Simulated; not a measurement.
# Sn4Cu4Gd3, r2SCAN: a self-consistent calculation at fixed positions

Program: an electronic-structure code (development build), plane waves with its own PAW datasets. The cell is a slab in vacuum. It was generated, and needn't be a real material.

## Input

Lengths are in Å, energies in eV and positions fractional. Keys for the starting density, mixing and convergence are left out.

```yaml
crystal:
  lattice:
    - [7.045185, 0.0, 0.0]
    - [-3.456671, -7.889682, 0.0]
    - [0.0, 0.0, 11.952825]
  atoms:
    - { symbol: Sn, position: [0.113082, 0.850554, 0.32699] }
    - { symbol: Sn, position: [0.758455, 0.860428, 0.334648] }
    - { symbol: Cu, position: [0.48036, 0.562058, 0.264508] }
    - { symbol: Cu, position: [0.495126, 0.347733, 0.038017] }
    - { symbol: Cu, position: [0.118835, 0.514473, 0.276094] }
    - { symbol: Cu, position: [0.849222, 0.335816, 0.001501] }
    - { symbol: Gd, position: [0.476046, 0.927565, 0.178793] }
    - { symbol: Gd, position: [0.065631, 0.150007, 0.195329] }
    - { symbol: Gd, position: [0.847297, 0.705473, 0.113319] }
    - { symbol: Sn, position: [0.640184, 0.31656, 0.26101] }
    - { symbol: Sn, position: [0.304049, 0.53736, 0.078348] }
kpoints:
  mp_grid: { grid: [3, 3, 1], shift: [0.0, 0.0, 0.0] }
magnetization:
  spin_polarized: false
scf:
  occupations: { method: gaussian, width: 0.2291 }
  lower_state_search: standard
hamiltonian:
  pseudopotentials: { kind: paw }
  xc: r2scan
basis:
  ecutwfc: 500
```

## Result

- Free energy: -78689.1896 eV per cell, -7153.5627 eV per atom (its zero depends on the PAW datasets)
- Energy extrapolated to zero smearing: -78689.0264 eV per cell
- Valence electrons: 186
- k-points at the start of the run: 5
- Spin: not polarised

Electrons near each atom are the smooth valence density's integral over a sphere (radii in Å: Sn 1.40, Cu 1.40, Gd 1.40). The spheres may overlap, only waves up to 11 Å⁻¹ are summed, and the values aren't ionic charges.

| Atom | Electrons |
|---|---|
| Sn 1 | 12.40 |
| Sn 2 | 12.46 |
| Cu 3 | 18.52 |
| Cu 4 | 18.31 |
| Cu 5 | 18.29 |
| Cu 6 | 18.10 |
| Gd 7 | 15.84 |
| Gd 8 | 15.78 |
| Gd 9 | 15.81 |
| Sn 10 | 12.10 |
| Sn 11 | 12.33 |

Long-wave Fourier components of the smooth valence density, as the integral over the cell of the density times exp(-iG·r), in electrons:

| h k l | d, Å | Re | Im |
|---|---|---|---|
| 0 0 1 | 11.953 | 55.9 | -128 |
| 0 1 0 | 7.890 | -37.0 | -0.85 |
| 0 1 1 | 6.585 | -10.6 | -11.2 |
| 0 1 -1 | 6.585 | -42.7 | -41.9 |
| 1 0 0 | 6.453 | -6.36 | 5.84 |
| 1 -1 0 | 6.413 | 7.23 | 3.80 |
| 0 0 2 | 5.976 | -37.9 | -24.3 |
| 1 0 1 | 5.678 | -16.4 | 13.6 |
| 1 0 -1 | 5.678 | -3.78 | 4.83 |
| 1 -1 1 | 5.651 | 6.03 | -17.8 |
| 1 -1 -1 | 5.651 | -14.0 | 5.99 |
| 0 1 2 | 4.764 | -18.2 | -20.6 |
| 0 1 -2 | 4.764 | -1.10 | -30.9 |
| 1 0 2 | 4.385 | -3.66 | 30.2 |

This state isn't known to be the ground state. Spin polarisation was switched off, and a magnetic state may lie much lower.
